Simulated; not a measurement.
# YNaS2, a composed functional: a self-consistent calculation at fixed positions

Program: an electronic-structure code (development build), plane waves with its own PAW datasets. The cell is strained, with displaced atoms. It was generated, and needn't be a real material.

## Input

Lengths are in Å, energies in eV and positions fractional. Keys for the starting density, mixing and convergence are left out.

```yaml
crystal:
  lattice:
    - [3.987103, -0.006224, -0.002137]
    - [-1.998941, 3.454752, 0.002866]
    - [-1.998922, 1.15713, 6.664577]
  atoms:
    - { symbol: "Y", position: [0.480616, 0.466873, 0.512796] }
    - { symbol: Na, position: [0.017931, 0.022428, 0.005116] }
    - { symbol: S, position: [0.250612, 0.76916, 0.739711] }
    - { symbol: S, position: [0.779458, 0.263822, 0.271374] }
kpoints:
  mp_grid: { grid: [3, 3, 2], shift: [0, 0, 0] }
magnetization:
  spin_polarized: false
scf:
  occupations: { method: fermi_dirac }
hamiltonian:
  pseudopotentials: { kind: paw }
  xc: { exchange: pbesol, correlation: pbesol, exx: { coeff: 0.064 } }
basis:
  ecutwfc: 420
```

## Result

The hybrid ran on the mesh above. Its free energy and density were then corrected to a 5×5×3 mesh, by adding the change that a PBEsol run showed between the two meshes.

- Free energy: -7056.5456 eV per cell, -1764.1364 eV per atom (its zero depends on the PAW datasets)
- Valence electrons: 32
- k-points at the start of the run: 10
- Spin: not polarised

Electrons near each atom are the smooth valence density's integral over a sphere (radii in Å: Y 1.40, Na 1.40, S 1.32). The spheres may overlap, only waves up to 11 Å⁻¹ are summed, and the values aren't ionic charges.

| Atom | Electrons |
|---|---|
| Y 1 | 8.82 |
| Na 2 | 8.27 |
| S 3 | 5.39 |
| S 4 | 5.35 |

Long-wave Fourier components of the smooth valence density, as its integral over the cell times exp(-iG·r), in electrons:

| h k l | d, Å | Re | Im |
|---|---|---|---|
| 0 0 1 | 6.663 | -1.82 | 0.47 |
| 1 -1 -1 | 3.408 | 0.99 | 0.46 |
| 0 1 0 | 3.401 | 1.24 | -2.22 |
| 1 0 0 | 3.397 | 1.67 | -1.58 |
| 0 0 2 | 3.332 | 6.50 | -0.95 |
| 1 -1 0 | 3.266 | 6.43 | -0.36 |
| 0 1 1 | 3.264 | 6.36 | 0.42 |
| 1 0 -1 | 3.260 | 6.29 | 0.98 |
| 1 -1 -2 | 2.845 | 16.2 | 1.35 |
| 0 1 -1 | 2.839 | 15.9 | 0.34 |
| 1 0 1 | 2.837 | 16.0 | -1.36 |
| 0 1 2 | 2.614 | 2.49 | -1.65 |
| 1 -1 1 | 2.613 | 2.80 | 0.69 |
| 1 0 -2 | 2.611 | 2.51 | -1.56 |

This state isn't known to be the ground state.
